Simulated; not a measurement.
# Cs2I2Ag2Br2, PBE: a self-consistent calculation at fixed positions

Program: an electronic-structure code (development build), plane waves with its own PAW datasets. The cell is a known structure type with other elements put in, at an estimated volume. It was generated, and needn't be a real material.

## Input

Lengths are in Å, energies in eV and positions fractional. Keys for the starting density, mixing and convergence are left out.

```yaml
crystal:
  lattice:
    - [4.831166, 0.0, 0.0]
    - [2.415583, -7.830695, 0.0]
    - [0.0, 0.0, -7.638362]
  atoms:
    - { symbol: Cs, position: [0.39647, 0.20706, 0.25] }
    - { symbol: Cs, position: [0.60353, 0.79294, 0.75] }
    - { symbol: I, position: [0.29755, 0.4049, 0.75] }
    - { symbol: I, position: [0.70245, 0.5951, 0.25] }
    - { symbol: Ag, position: [0.88317, 0.23366, 0.75] }
    - { symbol: Ag, position: [0.11683, 0.76634, 0.25] }
    - { symbol: Br, position: [0.0, 0.0, 0.5] }
    - { symbol: Br, position: [0.0, 0.0, 0.0] }
kpoints:
  mp_grid: { grid: [4, 3, 3], shift: [0.0, 0.5, 0.5] }
magnetization:
  spin_polarized: false
scf:
  occupations: { method: gaussian, width: 0.0644 }
  lower_state_search: "off"
hamiltonian:
  pseudopotentials: { kind: paw }
  xc: pbe
basis:
  ecutwfc: 420
```

## Result

- Free energy: -47122.6717 eV per cell, -5890.3340 eV per atom (its zero depends on the PAW datasets)
- Energy extrapolated to zero smearing: -47122.6717 eV per cell
- Valence electrons: 104
- k-points at the start of the run: 14
- Spin: not polarised

Electrons near each atom are the smooth valence density's integral over a sphere (radii in Å: Cs 1.40, I 1.40, Ag 1.40, Br 1.40). The spheres may overlap, only waves up to 11 Å⁻¹ are summed, and the values aren't ionic charges.

| Atom | Electrons |
|---|---|
| Cs 1 | 6.70 |
| Cs 2 | 6.70 |
| I 3 | 15.13 |
| I 4 | 15.13 |
| Ag 5 | 18.04 |
| Ag 6 | 18.04 |
| Br 7 | 6.17 |
| Br 8 | 6.17 |

Long-wave Fourier components of the smooth valence density, as its integral over the cell times exp(-iG·r), in electrons:

| h k l | d, Å | Re | Im |
|---|---|---|---|
| 0 1 0 | 7.831 | -5.81 | 0.00 |
| 0 1 1 | 5.468 | 37.1 | 0.00 |
| 0 1 -1 | 5.468 | -37.1 | 0.00 |
| 1 0 0 | 4.617 | 16.7 | 0.00 |
| 1 1 0 | 4.617 | 16.7 | 0.00 |
| 1 0 1 | 3.951 | -1.76 | 0.00 |
| 1 0 -1 | 3.951 | 1.76 | 0.00 |
| 1 1 1 | 3.951 | 1.76 | 0.00 |
| 1 1 -1 | 3.951 | -1.76 | 0.00 |
| 0 2 0 | 3.915 | -19.2 | 0.00 |
| 0 0 2 | 3.819 | -53.9 | 0.00 |
| 1 2 0 | 3.546 | 11.9 | 0.00 |
| 1 -1 0 | 3.546 | 11.9 | 0.00 |
| 0 2 1 | 3.484 | -19.6 | 0.00 |

This state isn't known to be the ground state.
